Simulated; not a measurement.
# Mo2Hg2O8, PBE: a self-consistent calculation at fixed positions

Program: an electronic-structure code (development build), plane waves with its own PAW datasets. The cell is a known structure type with other elements put in, at an estimated volume. It was generated, and needn't be a real material.

## Input

Lengths are in Å, energies in eV and positions fractional. Keys for the starting density, mixing and convergence are left out.

```yaml
crystal:
  lattice:
    - [4.93604576, 0.0, 0.0]
    - [0.0, 6.02874275, 0.0]
    - [-0.02792666, 0.0, 5.14400474]
  atoms:
    - { symbol: Mo, position: [0.0, 0.8119, 0.25], spin: 2.0 }
    - { symbol: Mo, position: [0.0, 0.1881, 0.75], spin: 2.0 }
    - { symbol: Hg, position: [0.5, 0.69182, 0.75], spin: 0.0 }
    - { symbol: Hg, position: [0.5, 0.30818, 0.25], spin: 0.0 }
    - { symbol: O, position: [0.2538, 0.6236, 0.4014], spin: 0.0 }
    - { symbol: O, position: [0.7462, 0.6236, 0.0986], spin: 0.0 }
    - { symbol: O, position: [0.7462, 0.3764, 0.5986], spin: 0.0 }
    - { symbol: O, position: [0.2538, 0.3764, 0.9014], spin: 0.0 }
    - { symbol: O, position: [0.7835, 0.895, 0.5603], spin: 0.0 }
    - { symbol: O, position: [0.2165, 0.895, 0.9397], spin: 0.0 }
    - { symbol: O, position: [0.2165, 0.105, 0.4397], spin: 0.0 }
    - { symbol: O, position: [0.7835, 0.105, 0.0603], spin: 0.0 }
kpoints:
  mp_grid: { grid: [4, 3, 4], shift: [0.0, 0.5, 0.5] }
magnetization:
  spin_polarized: true
scf:
  occupations: { method: fermi_dirac, width: 0.0152 }
hamiltonian:
  pseudopotentials: { kind: paw }
  xc: pbe
basis:
  ecutwfc: 420
```

## Result

- Free energy: -42073.3727 eV per cell, -3506.1144 eV per atom (its zero depends on the PAW datasets)
- Energy extrapolated to zero smearing: -42073.3727 eV per cell
- Valence electrons: 116
- k-points at the start of the run: 16
- Spin: collinear, with every site's spin moment under 0.01 μB

Electrons near each atom are the smooth valence density's integral over a sphere (radii in Å: Mo 1.40, Hg 1.40, O 0.95). The spheres may overlap, only waves up to 11 Å⁻¹ are summed, and the values aren't ionic charges.

| Atom | Electrons |
|---|---|
| Mo 1 | 13.16 |
| Mo 2 | 13.16 |
| Hg 3 | 18.69 |
| Hg 4 | 18.69 |
| O 5 | 5.66 |
| O 6 | 5.66 |
| O 7 | 5.66 |
| O 8 | 5.66 |
| O 9 | 5.66 |
| O 10 | 5.66 |
| O 11 | 5.66 |
| O 12 | 5.66 |

Long-wave Fourier components of the smooth valence density, as the integral over the cell of the density times exp(-iG·r), in electrons:

| h k l | d, Å | Re | Im |
|---|---|---|---|
| 0 1 0 | 6.029 | -1.92 | 0.00 |
| 1 0 0 | 4.936 | -7.52 | 0.00 |
| 0 1 1 | 3.913 | -6.84 | 0.00 |
| 0 1 -1 | 3.913 | 6.84 | 0.00 |
| 1 1 0 | 3.819 | 21.0 | 0.00 |
| 1 -1 0 | 3.819 | 21.0 | 0.00 |
| 1 1 -1 | 3.073 | -37.0 | 0.00 |
| 1 -1 -1 | 3.073 | 37.0 | 0.00 |
| 1 1 1 | 3.060 | 36.4 | 0.00 |
| 1 -1 1 | 3.060 | -36.4 | 0.00 |
| 0 2 0 | 3.014 | -24.6 | 0.00 |
| 0 2 1 | 2.601 | 8.60 | 0.00 |
| 0 2 -1 | 2.601 | -8.60 | 0.00 |
| 1 2 0 | 2.573 | 7.90 | 0.00 |

This state isn't known to be the ground state.
